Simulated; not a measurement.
# Cs2Gd2CdB6, PBE: a self-consistent calculation at fixed positions

Program: an electronic-structure code (development build), plane waves with its own PAW datasets. The cell is a crystal's, with a point defect. It was generated, and needn't be a real material.

## Input

Lengths are in Å, energies in eV and positions fractional. Keys for the starting density, mixing and convergence are left out.

```yaml
crystal:
  lattice:
    - [3.827024, 0.01047, -0.029196]
    - [1.894041, -7.097676, 0.051751]
    - [0.076468, 0.093441, -9.928573]
  atoms:
    - { symbol: Cs, position: [0.737448, 0.499955, 0.749249] }
    - { symbol: Cs, position: [0.236939, 0.50373, 0.246547] }
    - { symbol: Gd, position: [0.011334, 0.992127, 0.498061] }
    - { symbol: Gd, position: [0.005844, 0.99806, 9.3e-05] }
    - { symbol: Cd, position: [0.538723, 0.92173, 0.246759] }
    - { symbol: B, position: [0.370259, 0.262807, 0.551474] }
    - { symbol: B, position: [0.612357, 0.756597, 0.055122] }
    - { symbol: B, position: [0.612566, 0.760772, 0.448275] }
    - { symbol: B, position: [0.380637, 0.242662, 0.953524] }
    - { symbol: B, position: [0.05453, 0.877409, 0.753467] }
    - { symbol: B, position: [0.924345, 0.135353, 0.248734] }
kpoints:
  mp_grid: { grid: [5, 3, 2], shift: [0.0, 0.5, 0.0] }
magnetization:
  spin_polarized: false
scf:
  occupations: { method: fermi_dirac }
  lower_state_search: "off"
hamiltonian:
  pseudopotentials: { kind: paw }
  xc: pbe
basis:
  ecutwfc: 420
```

## Result

- Free energy: -39164.1204 eV per cell, -3560.3746 eV per atom (its zero depends on the PAW datasets)
- Energy extrapolated to zero smearing: -39163.2492 eV per cell
- Valence electrons: 92
- k-points at the start of the run: 16
- Spin: not polarised

Electrons near each atom are the smooth valence density's integral over a sphere (radii in Å: Cs 1.40, Gd 1.40, Cd 1.40, B 1.15). The spheres may overlap, only waves up to 11 Å⁻¹ are summed, and the values aren't ionic charges.

| Atom | Electrons |
|---|---|
| Cs 1 | 6.71 |
| Cs 2 | 6.73 |
| Gd 3 | 15.92 |
| Gd 4 | 15.96 |
| Cd 5 | 19.04 |
| B 6 | 2.11 |
| B 7 | 2.35 |
| B 8 | 2.34 |
| B 9 | 2.15 |
| B 10 | 2.15 |
| B 11 | 2.33 |

Long-wave Fourier components of the smooth valence density, as its integral over the cell times exp(-iG·r), in electrons:

| h k l | d, Å | Re | Im |
|---|---|---|---|
| 0 0 1 | 9.926 | 0.63 | -19.5 |
| 0 1 0 | 7.102 | 37.7 | 9.76 |
| 0 1 -1 | 5.828 | -7.48 | 15.4 |
| 0 1 1 | 5.725 | 8.50 | -16.2 |
| 0 0 2 | 4.963 | 2.86 | -0.78 |
| 0 1 -2 | 4.104 | 19.0 | -6.85 |
| 0 1 2 | 4.033 | 19.0 | -6.39 |
| 1 0 0 | 3.700 | 7.84 | 2.46 |
| 1 1 0 | 3.690 | 8.28 | -4.35 |
| 0 2 0 | 3.551 | 33.3 | 14.1 |
| 1 0 1 | 3.489 | -1.92 | 14.1 |
| 1 1 1 | 3.470 | 1.16 | 14.5 |
| 1 1 -1 | 3.448 | -1.70 | -14.5 |
| 1 0 -1 | 3.445 | 1.28 | -13.1 |

This state isn't known to be the ground state.
